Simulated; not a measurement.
# TeBrSe3Cu3, HSE06: a self-consistent calculation at fixed positions

Program: an electronic-structure code (development build), plane waves with its own PAW datasets. The cell is a known structure type with other elements put in, at an estimated volume. It was generated, and needn't be a real material.

## Input

Lengths are in Å, energies in eV and positions fractional. Keys for the starting density, mixing and convergence are left out.

```yaml
crystal:
  lattice:
    - [3.845963, 2.22047, 3.622865]
    - [-3.845963, 2.22047, 3.622865]
    - [0.0, -4.44094, 3.622865]
  atoms:
    - { symbol: Te, position: [0.25, 0.25, 0.25] }
    - { symbol: Br, position: [0.5705, 0.5705, 0.5705] }
    - { symbol: Se, position: [0.97437, 0.46562, 0.97437] }
    - { symbol: Se, position: [0.97437, 0.97437, 0.46562] }
    - { symbol: Se, position: [0.46562, 0.97437, 0.97437] }
    - { symbol: Cu, position: [0.76984, 0.19811, 0.76984] }
    - { symbol: Cu, position: [0.76984, 0.76984, 0.19811] }
    - { symbol: Cu, position: [0.19811, 0.76984, 0.76984] }
kpoints:
  mp_grid: { grid: [2, 2, 2], shift: [0, 0, 0] }
magnetization:
  spin_polarized: false
scf:
  occupations: { method: fermi_dirac, width: 0.0333 }
hamiltonian:
  pseudopotentials: { kind: paw }
  xc: hse06
basis:
  ecutwfc: 420
```

## Result

The hybrid ran on the mesh above. Its free energy and density were then corrected to a 3×3×3 mesh, by adding the change that a PBE run showed between the two meshes.

- Free energy: -46055.3883 eV per cell, -5756.9235 eV per atom (its zero depends on the PAW datasets)
- Valence electrons: 128
- k-points at the start of the run: 4
- Spin: not polarised

Electrons near each atom are the smooth valence density's integral over a sphere (radii in Å: Te 1.40, Br 1.40, Se 1.40, Cu 1.40). The spheres may overlap, only waves up to 11 Å⁻¹ are summed, and the values aren't ionic charges.

| Atom | Electrons |
|---|---|
| Te 1 | 14.12 |
| Br 2 | 6.16 |
| Se 3 | 15.15 |
| Se 4 | 15.15 |
| Se 5 | 15.15 |
| Cu 6 | 18.58 |
| Cu 7 | 18.58 |
| Cu 8 | 18.58 |

Long-wave Fourier components of the smooth valence density, as its integral over the cell times exp(-iG·r), in electrons:

| h k l | d, Å | Re | Im |
|---|---|---|---|
| 0 0 1 | 5.679 | 19.1 | 8.69 |
| 0 1 0 | 5.679 | 19.1 | 8.69 |
| 1 0 0 | 5.679 | 19.1 | 8.69 |
| 0 1 1 | 4.211 | -4.21 | 1.76 |
| 1 0 1 | 4.211 | -4.21 | 1.76 |
| 1 1 0 | 4.211 | -4.21 | 1.76 |
| 1 -1 0 | 3.846 | -10.1 | 0.00 |
| 0 1 -1 | 3.846 | -10.1 | 0.00 |
| 1 0 -1 | 3.846 | -10.1 | 0.00 |
| 1 1 1 | 3.623 | -35.8 | 42.8 |
| 1 1 -1 | 3.184 | -34.7 | -55.4 |
| 1 -1 1 | 3.184 | -34.7 | -55.4 |
| 1 -1 -1 | 3.184 | -34.7 | 55.4 |
| 0 0 2 | 2.840 | -16.9 | 7.38 |

This state isn't known to be the ground state.
